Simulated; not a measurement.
# KAsF6, r2SCANh: a self-consistent calculation at fixed positions

Program: an electronic-structure code (development build), plane waves with its own PAW datasets. The cell is strained, with displaced atoms. It was generated, and needn't be a real material.

## Input

Lengths are in Å, energies in eV and positions fractional. Keys for the starting density, mixing and convergence are left out.

```yaml
crystal:
  lattice:
    - [3.585231, 2.068182, 2.36676]
    - [-3.585454, 2.074146, 2.361881]
    - [0.005054, -4.142254, 2.364247]
  atoms:
    - { symbol: K, position: [0.506819, 0.491465, 0.450753] }
    - { symbol: As, position: [0.98799, 0.037999, 0.980063] }
    - { symbol: F, position: [0.278381, 0.257593, 0.939998] }
    - { symbol: F, position: [0.901817, 0.250246, 0.263152] }
    - { symbol: F, position: [0.236125, 0.907762, 0.238277] }
    - { symbol: F, position: [0.785029, 0.764513, 0.100782] }
    - { symbol: F, position: [0.065762, 0.755601, 0.760916] }
    - { symbol: F, position: [0.795437, 0.086062, 0.694924] }
kpoints:
  mp_grid: { grid: [2, 2, 2], shift: [0, 0, 0] }
magnetization:
  spin_polarized: false
scf:
  occupations: { method: fermi_dirac }
hamiltonian:
  pseudopotentials: { kind: paw }
  xc: r2scanh
basis:
  ecutwfc: 500
```

## Result

The hybrid ran on the mesh above. Its free energy and density were then corrected to a 4×4×4 mesh, by adding the change that an r2SCAN run showed between the two meshes.

- Free energy: -11266.1406 eV per cell, -1408.2676 eV per atom (its zero depends on the PAW datasets)
- Valence electrons: 66
- k-points at the start of the run: 8
- Spin: not polarised

Electrons near each atom are the smooth valence density's integral over a sphere (radii in Å: K 1.40, As 1.40, F 0.96). The spheres may overlap, only waves up to 11 Å⁻¹ are summed, and the values aren't ionic charges.

| Atom | Electrons |
|---|---|
| K 1 | 7.83 |
| As 2 | 18.35 |
| F 3 | 6.86 |
| F 4 | 6.83 |
| F 5 | 6.81 |
| F 6 | 6.84 |
| F 7 | 6.87 |
| F 8 | 6.92 |

Long-wave Fourier components of the smooth valence density, as the integral over the cell of the density times exp(-iG·r), in electrons:

| h k l | d, Å | Re | Im |
|---|---|---|---|
| 0 0 1 | 4.674 | 14.7 | -2.47 |
| 1 0 0 | 4.673 | 18.8 | 1.90 |
| 0 1 0 | 4.672 | 16.2 | -2.77 |
| 0 1 -1 | 3.589 | 14.4 | -3.33 |
| 1 -1 0 | 3.585 | 17.7 | 0.86 |
| 1 0 -1 | 3.584 | 15.5 | -6.61 |
| 1 0 1 | 3.082 | 14.3 | 0.51 |
| 1 1 0 | 3.080 | 17.3 | 1.27 |
| 0 1 1 | 3.078 | 13.4 | 1.68 |
| 1 -1 1 | 2.848 | 12.9 | 0.23 |
| 1 1 -1 | 2.846 | 10.5 | -0.43 |
| 1 -1 -1 | 2.842 | 14.7 | -1.47 |
| 1 1 1 | 2.364 | -18.6 | 0.53 |
| 0 0 2 | 2.337 | -1.64 | 0.71 |

This state isn't known to be the ground state.
